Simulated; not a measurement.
# NaRhRb2F6, a composed functional: a self-consistent calculation at fixed positions

Program: an electronic-structure code (development build), plane waves with its own PAW datasets. The cell is strained, with displaced atoms. It was generated, and needn't be a real material.

## Input

Lengths are in Å, energies in eV and positions fractional. Keys for the starting density, mixing and convergence are left out.

```yaml
crystal:
  lattice:
    - [-0.037621, 4.152666, 4.15663]
    - [4.153633, -0.058928, 4.177937]
    - [4.070694, 4.091033, 0.024011]
  atoms:
    - { symbol: Na, position: [0.500088, 0.480505, 0.538547] }
    - { symbol: Rh, position: [0.981479, 0.979221, 0.019269] }
    - { symbol: Rb, position: [0.244928, 0.229256, 0.271692] }
    - { symbol: Rb, position: [0.734557, 0.762061, 0.781153] }
    - { symbol: F, position: [0.735187, 0.245417, 0.237952] }
    - { symbol: F, position: [0.239228, 0.757162, 0.254622] }
    - { symbol: F, position: [0.239423, 0.765679, 0.738189] }
    - { symbol: F, position: [0.705029, 0.246089, 0.809153] }
    - { symbol: F, position: [0.195976, 0.26837, 0.811217] }
    - { symbol: F, position: [0.796067, 0.70713, 0.255831] }
kpoints:
  mp_grid: { grid: [4, 4, 4], shift: [0.5, 0.5, 0.5] }
magnetization:
  spin_polarized: false
scf:
  occupations: { method: fermi_dirac }
  lower_state_search: "off"
hamiltonian:
  pseudopotentials: { kind: paw }
  xc: { exchange: slater, correlation: lda }
basis:
  ecutwfc: 420
```

## Result

- Free energy: -18855.9188 eV per cell, -1885.5919 eV per atom (its zero depends on the PAW datasets)
- Energy extrapolated to zero smearing: -18855.9184 eV per cell
- Valence electrons: 86
- k-points at the start of the run: 32
- Spin: not polarised

Electrons near each atom are the smooth valence density's integral over a sphere (radii in Å: Na 1.40, Rh 1.40, Rb 1.40, F 0.96). The spheres may overlap, only waves up to 11 Å⁻¹ are summed, and the values aren't ionic charges.

| Atom | Electrons |
|---|---|
| Na 1 | 8.89 |
| Rh 2 | 16.43 |
| Rb 3 | 7.49 |
| Rb 4 | 7.47 |
| F 5 | 6.67 |
| F 6 | 6.65 |
| F 7 | 6.68 |
| F 8 | 6.68 |
| F 9 | 6.65 |
| F 10 | 6.71 |

Long-wave Fourier components of the smooth valence density, as its integral over the cell times exp(-iG·r), in electrons:

| h k l | d, Å | Re | Im |
|---|---|---|---|
| 0 1 0 | 4.850 | 6.07 | 0.62 |
| 1 0 0 | 4.817 | 7.93 | 1.35 |
| 1 1 1 | 4.759 | 5.31 | 2.88 |
| 0 0 1 | 4.722 | 10.7 | -0.72 |
| 1 1 0 | 4.155 | 20.6 | 4.32 |
| 1 0 1 | 4.150 | 20.6 | -0.71 |
| 0 1 1 | 4.130 | 20.0 | -3.81 |
| 1 -1 0 | 2.971 | 13.2 | -4.41 |
| 1 2 1 | 2.945 | 14.2 | 1.22 |
| 2 1 1 | 2.938 | 14.1 | 3.11 |
| 0 1 -1 | 2.935 | 14.0 | 0.23 |
| 1 0 -1 | 2.913 | 13.7 | 7.35 |
| 1 1 2 | 2.885 | 13.1 | -7.05 |
| 1 -1 1 | 2.524 | -1.07 | 2.00 |

This state isn't known to be the ground state.
